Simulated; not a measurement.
# BaBiDyO6, a composed functional: a self-consistent calculation at fixed positions

Program: an electronic-structure code (development build), plane waves with its own PAW datasets. The cell is a crystal's, with a point defect. It was generated, and needn't be a real material.

## Input

Lengths are in Å, energies in eV and positions fractional. Keys for the starting density, mixing and convergence are left out.

```yaml
crystal:
  lattice:
    - [0.051455, 4.463414, 4.26835]
    - [4.44093, 0.032037, 4.287768]
    - [4.489741, 4.531643, -0.016774]
  atoms:
    - { symbol: Ba, position: [0.735329, 0.754109, 0.761219] }
    - { symbol: Bi, position: [0.969028, 0.986695, 0.026149] }
    - { symbol: Dy, position: [0.501916, 0.493295, 0.492131] }
    - { symbol: O, position: [0.729172, 0.279247, 0.21485] }
    - { symbol: O, position: [0.219219, 0.788524, 0.23107] }
    - { symbol: O, position: [0.259973, 0.735886, 0.758948] }
    - { symbol: O, position: [0.731119, 0.255013, 0.777646] }
    - { symbol: O, position: [0.218452, 0.263243, 0.76602] }
    - { symbol: O, position: [0.775751, 0.760882, 0.206374] }
kpoints:
  mp_grid: { grid: [4, 4, 4], shift: [0.0, 0.5, 0.0] }
magnetization:
  spin_polarized: false
scf:
  occupations: { method: fermi_dirac, width: 0.0766 }
  lower_state_search: standard
hamiltonian:
  pseudopotentials: { kind: paw }
  xc: { exchange: r2scan, correlation: pbe }
basis:
  ecutwfc: 500
```

## Result

- Free energy: -32396.0199 eV per cell, -3599.5578 eV per atom (its zero depends on the PAW datasets)
- Energy extrapolated to zero smearing: -32395.9412 eV per cell
- Valence electrons: 81
- k-points at the start of the run: 32
- Spin: not polarised

Electrons near each atom are the smooth valence density's integral over a sphere (radii in Å: Ba 1.40, Bi 1.40, Dy 1.40, O 0.95). The spheres may overlap, only waves up to 11 Å⁻¹ are summed, and the values aren't ionic charges.

| Atom | Electrons |
|---|---|
| Ba 1 | 7.29 |
| Bi 2 | 13.24 |
| Dy 3 | 17.73 |
| O 4 | 5.62 |
| O 5 | 5.61 |
| O 6 | 5.53 |
| O 7 | 5.56 |
| O 8 | 5.55 |
| O 9 | 5.84 |

Long-wave Fourier components of the smooth valence density, as its integral over the cell times exp(-iG·r), in electrons:

| h k l | d, Å | Re | Im |
|---|---|---|---|
| 0 0 1 | 5.131 | 0.66 | 3.94 |
| 1 1 1 | 5.104 | -3.20 | -6.30 |
| 0 1 0 | 5.059 | -5.27 | 6.48 |
| 1 0 0 | 5.028 | -4.41 | 8.67 |
| 1 0 1 | 4.481 | 30.8 | 1.76 |
| 0 1 1 | 4.439 | 30.5 | -0.90 |
| 1 1 0 | 4.286 | 30.2 | 3.56 |
| 1 1 2 | 3.189 | 15.8 | 1.00 |
| 1 -1 0 | 3.119 | 15.7 | -1.95 |
| 0 1 -1 | 3.110 | 15.1 | 3.35 |
| 2 1 1 | 3.085 | 14.6 | 2.72 |
| 1 2 1 | 3.084 | 14.6 | 1.92 |
| 1 0 -1 | 3.082 | 14.8 | 5.33 |
| 1 0 2 | 2.711 | -2.88 | -4.16 |

This state isn't known to be the ground state.
